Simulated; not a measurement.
# La4Ir4Si4, PBE: a self-consistent calculation at fixed positions

Program: an electronic-structure code (development build), plane waves with its own PAW datasets. The cell is a crystal's, with a point defect. It was generated, and needn't be a real material.

## Input

Lengths are in Å, energies in eV and positions fractional. Keys for the starting density, mixing and convergence are left out.

```yaml
crystal:
  lattice:
    - [6.233947, 0.036062, 0.039561]
    - [0.036062, 6.146213, -0.029354]
    - [0.039561, -0.029354, 6.185642]
  atoms:
    - { symbol: La, position: [0.120385, 0.114256, 0.138235] }
    - { symbol: La, position: [0.37323, 0.875306, 0.628692] }
    - { symbol: La, position: [0.614762, 0.349977, 0.885683] }
    - { symbol: La, position: [0.860822, 0.617657, 0.363687] }
    - { symbol: Ir, position: [0.418665, 0.422306, 0.419392] }
    - { symbol: Ir, position: [0.067298, 0.580564, 0.929829] }
    - { symbol: Si, position: [0.919898, 0.108324, 0.584354] }
    - { symbol: Ir, position: [0.555148, 0.897192, 0.080054] }
    - { symbol: Si, position: [0.869554, 0.838367, 0.828248] }
    - { symbol: Si, position: [0.66216, 0.15308, 0.338209] }
    - { symbol: Si, position: [0.361699, 0.651752, 0.167075] }
    - { symbol: Ir, position: [0.167291, 0.338697, 0.659345] }
kpoints:
  mp_grid: { grid: [3, 3, 3], shift: [0.0, 0.5, 0.0] }
magnetization:
  spin_polarized: false
scf:
  occupations: { method: fermi_dirac }
hamiltonian:
  pseudopotentials: { kind: paw }
  xc: pbe
basis:
  ecutwfc: 420
```

## Result

- Free energy: -75290.1911 eV per cell, -6274.1826 eV per atom (its zero depends on the PAW datasets)
- Energy extrapolated to zero smearing: -75290.0746 eV per cell
- Valence electrons: 128
- k-points at the start of the run: 14
- Spin: not polarised

Electrons near each atom are the smooth valence density's integral over a sphere (radii in Å: La 1.40, Ir 1.40, Si 1.40). The spheres may overlap, only waves up to 11 Å⁻¹ are summed, and the values aren't ionic charges.

| Atom | Electrons |
|---|---|
| La 1 | 8.32 |
| La 2 | 8.31 |
| La 3 | 8.31 |
| La 4 | 8.30 |
| Ir 5 | 16.70 |
| Ir 6 | 16.54 |
| Si 7 | 4.16 |
| Ir 8 | 16.50 |
| Si 9 | 4.14 |
| Si 10 | 4.02 |
| Si 11 | 4.90 |
| Ir 12 | 16.74 |

Long-wave Fourier components of the smooth valence density, as its integral over the cell times exp(-iG·r), in electrons:

| h k l | d, Å | Re | Im |
|---|---|---|---|
| 1 0 0 | 6.233 | -5.57 | -17.1 |
| 0 0 1 | 6.185 | 4.72 | 2.28 |
| 0 1 0 | 6.146 | -17.1 | -3.49 |
| 1 0 1 | 4.419 | 15.2 | 22.5 |
| 1 1 0 | 4.402 | -21.0 | 9.18 |
| 0 1 -1 | 4.381 | 3.92 | 22.7 |
| 1 0 -1 | 4.362 | -4.74 | -4.36 |
| 1 -1 0 | 4.351 | -1.04 | 12.2 |
| 0 1 1 | 4.339 | 17.3 | 7.79 |
| 1 1 1 | 3.590 | -11.8 | -6.73 |
| 1 -1 1 | 3.585 | -24.8 | -6.97 |
| 1 1 -1 | 3.583 | -6.12 | 3.46 |
| 1 -1 -1 | 3.532 | -18.8 | 8.03 |
| 2 0 0 | 3.117 | 14.9 | -11.9 |

This state isn't known to be the ground state.
